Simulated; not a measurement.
# PdZn, a composed functional: a self-consistent calculation at fixed positions

Program: an electronic-structure code (development build), plane waves with its own PAW datasets. The cell is a known structure type with other elements put in, at an estimated volume. It was generated, and needn't be a real material.

## Input

Lengths are in Å, energies in eV and positions fractional. Keys for the starting density, mixing and convergence are left out.

```yaml
crystal:
  lattice:
    - [2.8260051, 0.0, 0.0]
    - [0.0, 2.8260051, 0.0]
    - [0.0, 0.0, 3.46343542]
  atoms:
    - { symbol: Pd, position: [0.0, 0.0, 0.0] }
    - { symbol: Zn, position: [0.5, 0.5, 0.5] }
kpoints:
  mp_grid: { grid: [6, 6, 5], shift: [0.5, 0.5, 0.0] }
magnetization:
  spin_polarized: false
scf:
  occupations: { method: fermi_dirac }
  lower_state_search: "off"
hamiltonian:
  pseudopotentials: { kind: paw }
  xc: { exchange: { rpw86: 0.53, slater: 0.47 }, correlation: pbesol }
basis:
  ecutwfc: 420
```

## Result

- Free energy: -10212.2061 eV per cell, -5106.1030 eV per atom (its zero depends on the PAW datasets)
- Energy extrapolated to zero smearing: -10212.1947 eV per cell
- Valence electrons: 30
- k-points at the start of the run: 18
- Spin: not polarised

Electrons near each atom are the smooth valence density's integral over a sphere (radii in Å: Pd 1.40, Zn 1.40). The spheres may overlap, only waves up to 11 Å⁻¹ are summed, and the values aren't ionic charges.

| Atom | Electrons |
|---|---|
| Pd 1 | 17.49 |
| Zn 2 | 11.46 |

Long-wave Fourier components of the smooth valence density, as its integral over the cell times exp(-iG·r), in electrons:

| h k l | d, Å | Re | Im |
|---|---|---|---|
| 0 0 1 | 3.463 | 3.83 | 0.00 |
| 0 1 0 | 2.826 | 2.92 | 0.00 |
| 1 0 0 | 2.826 | 2.92 | 0.00 |
| 0 1 1 | 2.190 | 15.2 | 0.00 |
| 0 1 -1 | 2.190 | 15.2 | 0.00 |
| 1 0 1 | 2.190 | 15.2 | 0.00 |
| 1 0 -1 | 2.190 | 15.2 | 0.00 |
| 1 1 0 | 1.998 | 13.7 | 0.00 |
| 1 -1 0 | 1.998 | 13.7 | 0.00 |
| 0 0 2 | 1.732 | 11.3 | 0.00 |
| 1 1 1 | 1.731 | 0.17 | 0.00 |
| 1 1 -1 | 1.731 | 0.17 | 0.00 |
| 1 -1 1 | 1.731 | 0.17 | 0.00 |
| 1 -1 -1 | 1.731 | 0.17 | 0.00 |

This state isn't known to be the ground state.
